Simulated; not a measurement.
# Ba2Zn2S2Pd2, a composed functional: a self-consistent calculation at fixed positions

Program: an electronic-structure code (development build), plane waves with its own PAW datasets. The cell is a known structure type with other elements put in, at an estimated volume. It was generated, and needn't be a real material.

## Input

Lengths are in Å, energies in eV and positions fractional. Keys for the starting density, mixing and convergence are left out.

```yaml
crystal:
  lattice:
    - [4.085821, 0.0, 0.0]
    - [2.04291, -6.628076, 0.0]
    - [0.0, 0.0, -6.308844]
  atoms:
    - { symbol: Ba, position: [0.39205, 0.2159, 0.75] }
    - { symbol: Ba, position: [0.60795, 0.7841, 0.25] }
    - { symbol: Zn, position: [0.09778, 0.80444, 0.75] }
    - { symbol: Zn, position: [0.90222, 0.19556, 0.25] }
    - { symbol: S, position: [0.69394, 0.61212, 0.75] }
    - { symbol: S, position: [0.30606, 0.38788, 0.25] }
    - { symbol: Pd, position: [0.0, 0.0, 0.0] }
    - { symbol: Pd, position: [0.0, 0.0, 0.5] }
kpoints:
  mp_grid: { grid: [5, 3, 3], shift: [0.5, 0.0, 0.0] }
magnetization:
  spin_polarized: false
scf:
  occupations: { method: fermi_dirac, width: 0.0329 }
  lower_state_search: "off"
hamiltonian:
  pseudopotentials: { kind: paw }
  xc: { exchange: b88, correlation: vwn5 }
basis:
  ecutwfc: 420
```

## Result

- Free energy: -34730.4818 eV per cell, -4341.3102 eV per atom (its zero depends on the PAW datasets)
- Energy extrapolated to zero smearing: -34730.4781 eV per cell
- Valence electrons: 92
- k-points at the start of the run: 16
- Spin: not polarised

Electrons near each atom are the smooth valence density's integral over a sphere (radii in Å: Ba 1.40, Zn 1.40, S 1.32, Pd 1.40). The spheres may overlap, only waves up to 11 Å⁻¹ are summed, and the values aren't ionic charges.

| Atom | Electrons |
|---|---|
| Ba 1 | 7.49 |
| Ba 2 | 7.49 |
| Zn 3 | 12.54 |
| Zn 4 | 12.54 |
| S 5 | 5.39 |
| S 6 | 5.39 |
| Pd 7 | 18.11 |
| Pd 8 | 18.11 |

Long-wave Fourier components of the smooth valence density, as its integral over the cell times exp(-iG·r), in electrons:

| h k l | d, Å | Re | Im |
|---|---|---|---|
| 0 1 0 | 6.628 | 35.6 | 0.00 |
| 0 1 1 | 4.570 | -12.8 | 0.00 |
| 0 1 -1 | 4.570 | 12.8 | 0.00 |
| 1 0 0 | 3.905 | 32.8 | 0.00 |
| 1 1 0 | 3.905 | 32.8 | 0.00 |
| 1 0 1 | 3.320 | 9.33 | 0.00 |
| 1 0 -1 | 3.320 | -9.33 | 0.00 |
| 1 1 1 | 3.320 | -9.33 | 0.00 |
| 1 1 -1 | 3.320 | 9.33 | 0.00 |
| 0 2 0 | 3.314 | 5.28 | 0.00 |
| 0 0 2 | 3.154 | -6.26 | 0.00 |
| 1 2 0 | 3.000 | 27.0 | 0.00 |
| 1 -1 0 | 3.000 | 27.0 | 0.00 |
| 0 2 1 | 2.934 | -2.71 | 0.00 |

This state isn't known to be the ground state.
